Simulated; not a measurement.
# Sb2Mn2Eu, r2SCAN with spin-orbit coupling: a self-consistent calculation at fixed positions

Program: an electronic-structure code (development build), plane waves with its own PAW datasets. The cell is strained, with displaced atoms. It was generated, and needn't be a real material.

## Input

Lengths are in Å, energies in eV and positions fractional. Keys for the starting density, mixing and convergence are left out.

```yaml
crystal:
  lattice:
    - [4.583581, 0.005547, 0.016278]
    - [-2.286986, 3.939251, -0.001624]
    - [0.027285, 0.012609, 7.645098]
  atoms:
    - { symbol: Sb, position: [0.345256, 0.671003, 0.286261] }
    - { symbol: Sb, position: [0.626811, 0.315836, 0.751223] }
    - { symbol: Mn, position: [0.335565, 0.69717, 0.620855], spin: 4.5, spin_axis: [0.00357, 0.00165, 0.99999] }
    - { symbol: Mn, position: [0.693007, 0.326959, 0.389641], spin: -4.5, spin_axis: [0.00357, 0.00165, 0.99999] }
    - { symbol: Eu, position: [0.01661, 0.991001, 0.000163], spin: 7, spin_axis: [0.00357, 0.00165, 0.99999] }
kpoints:
  mp_grid: { grid: [5, 5, 3], shift: [0.5, 0.5, 0.5] }
magnetization:
  noncollinear: true
  spin_orbit: true
scf:
  occupations: { method: gaussian, width: 0.0832 }
hamiltonian:
  pseudopotentials: { kind: paw_fr }
  xc: r2scan
basis:
  ecutwfc: 500
```

## Result

- Free energy: -29547.5425 eV per cell, -5909.5085 eV per atom (its zero depends on the PAW datasets)
- Energy extrapolated to zero smearing: -29547.5411 eV per cell
- Valence electrons: 77
- k-points at the start of the run: 75
- Spin: spinor wavefunctions
- Total spin moment of the cell: about (0.0, 0.0, 7.0) μB

Electrons near each atom are the smooth valence density's integral over a sphere (radii in Å: Sb 1.40, Mn 1.40, Eu 1.40). The spheres may overlap, only waves up to 11 Å⁻¹ are summed, and the values aren't ionic charges. The spin moments are the program's own, under a smooth weight round each atom that overlaps its neighbours', so an atom can show some of a neighbour's spin and they needn't add up to the total.

| Atom | Electrons | Spin moment (x, y, z), μB |
|---|---|---|
| Sb 1 | 13.36 | 0.00, 0.00, -0.01 |
| Sb 2 | 13.33 | 0.00, 0.00, -0.01 |
| Mn 3 | 14.04 | 0.01, 0.01, 3.90 |
| Mn 4 | 13.98 | -0.01, -0.01, -3.95 |
| Eu 5 | 14.78 | 0.02, 0.01, 6.49 |

Long-wave Fourier components of the smooth valence density, as its integral over the cell times exp(-iG·r), in electrons:

| h k l | d, Å | Re | Im |
|---|---|---|---|
| 0 0 1 | 7.645 | -8.68 | 1.03 |
| 1 0 0 | 3.967 | -12.2 | -1.55 |
| 1 -1 0 | 3.958 | -12.9 | -2.12 |
| 0 1 0 | 3.942 | -7.04 | 0.98 |
| 0 0 2 | 3.822 | -5.85 | 4.66 |
| 1 0 1 | 3.532 | 17.4 | -3.27 |
| 1 -1 1 | 3.522 | 29.8 | -3.15 |
| 1 0 -1 | 3.510 | 21.3 | 2.69 |
| 1 -1 -1 | 3.509 | 16.0 | -4.18 |
| 0 1 1 | 3.508 | 22.9 | -0.08 |
| 0 1 -1 | 3.499 | 14.4 | -2.95 |
| 1 0 2 | 2.763 | 3.61 | -0.01 |
| 1 -1 2 | 2.756 | 25.4 | -3.14 |
| 0 1 2 | 2.749 | 29.5 | -2.64 |

This state isn't known to be the ground state.
